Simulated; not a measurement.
# O4F4In4, PBE: a self-consistent calculation at fixed positions

Program: an electronic-structure code (development build), plane waves with its own PAW datasets. The cell is disordered. It was generated, and needn't be a real material.

## Input

Lengths are in Å, energies in eV and positions fractional. Keys for the starting density, mixing and convergence are left out.

```yaml
crystal:
  lattice:
    - [5.965616, 1.111848, -1.009834]
    - [0.67097, 5.968726, 0.902262]
    - [0.297689, 0.437596, 4.864478]
  atoms:
    - { symbol: O, position: [0.349911, 0.431675, 0.846388] }
    - { symbol: O, position: [0.222375, 0.382163, 0.34087] }
    - { symbol: O, position: [0.942243, 0.562162, 0.455737] }
    - { symbol: O, position: [0.925488, 0.667085, 0.806633] }
    - { symbol: F, position: [0.441856, 0.082085, 0.396721] }
    - { symbol: F, position: [0.607879, 0.804841, 0.661793] }
    - { symbol: F, position: [0.113614, 0.293844, 0.756914] }
    - { symbol: F, position: [0.068361, 0.706249, 0.145204] }
    - { symbol: In, position: [0.068649, 0.964665, 0.466429] }
    - { symbol: In, position: [0.634858, 0.393725, 0.293602] }
    - { symbol: In, position: [0.767301, 0.078238, 0.899912] }
    - { symbol: In, position: [0.364323, 0.899768, 0.017362] }
kpoints:
  mp_grid: { grid: [3, 3, 4], shift: [0.0, 0.5, 0.5] }
magnetization:
  spin_polarized: false
scf:
  occupations: { method: fermi_dirac }
  lower_state_search: "off"
hamiltonian:
  pseudopotentials: { kind: paw }
  xc: pbe
basis:
  ecutwfc: 420
```

## Result

- Free energy: -27870.4656 eV per cell, -2322.5388 eV per atom (its zero depends on the PAW datasets)
- Energy extrapolated to zero smearing: -27870.3121 eV per cell
- Valence electrons: 104
- k-points at the start of the run: 18
- Spin: not polarised

Electrons near each atom are the smooth valence density's integral over a sphere (radii in Å: O 0.95, F 0.96, In 1.40). The spheres may overlap, only waves up to 11 Å⁻¹ are summed, and the values aren't ionic charges.

| Atom | Electrons |
|---|---|
| O 1 | 5.26 |
| O 2 | 5.24 |
| O 3 | 5.28 |
| O 4 | 5.26 |
| F 5 | 6.62 |
| F 6 | 6.60 |
| F 7 | 6.57 |
| F 8 | 6.62 |
| In 9 | 11.32 |
| In 10 | 11.26 |
| In 11 | 11.34 |
| In 12 | 11.31 |

Long-wave Fourier components of the smooth valence density, as its integral over the cell times exp(-iG·r), in electrons:

| h k l | d, Å | Re | Im |
|---|---|---|---|
| 1 0 0 | 5.862 | 4.13 | -4.54 |
| 0 1 0 | 5.637 | 7.53 | 0.65 |
| 1 1 0 | 4.826 | -4.23 | 6.31 |
| 0 0 1 | 4.685 | -1.69 | -0.53 |
| 0 1 1 | 4.220 | 0.90 | 10.1 |
| 1 0 -1 | 3.987 | -0.97 | -4.92 |
| 1 -1 0 | 3.576 | -4.20 | -7.26 |
| 1 1 1 | 3.550 | 6.05 | -6.06 |
| 1 0 1 | 3.402 | -10.2 | 3.82 |
| 1 -1 -1 | 3.312 | 11.4 | 1.91 |
| 1 1 -1 | 3.200 | 5.55 | 16.3 |
| 0 1 -1 | 3.196 | 5.25 | -0.53 |
| 2 1 0 | 2.980 | -3.74 | 17.4 |
| 2 0 0 | 2.931 | 5.46 | -6.02 |

This state isn't known to be the ground state.
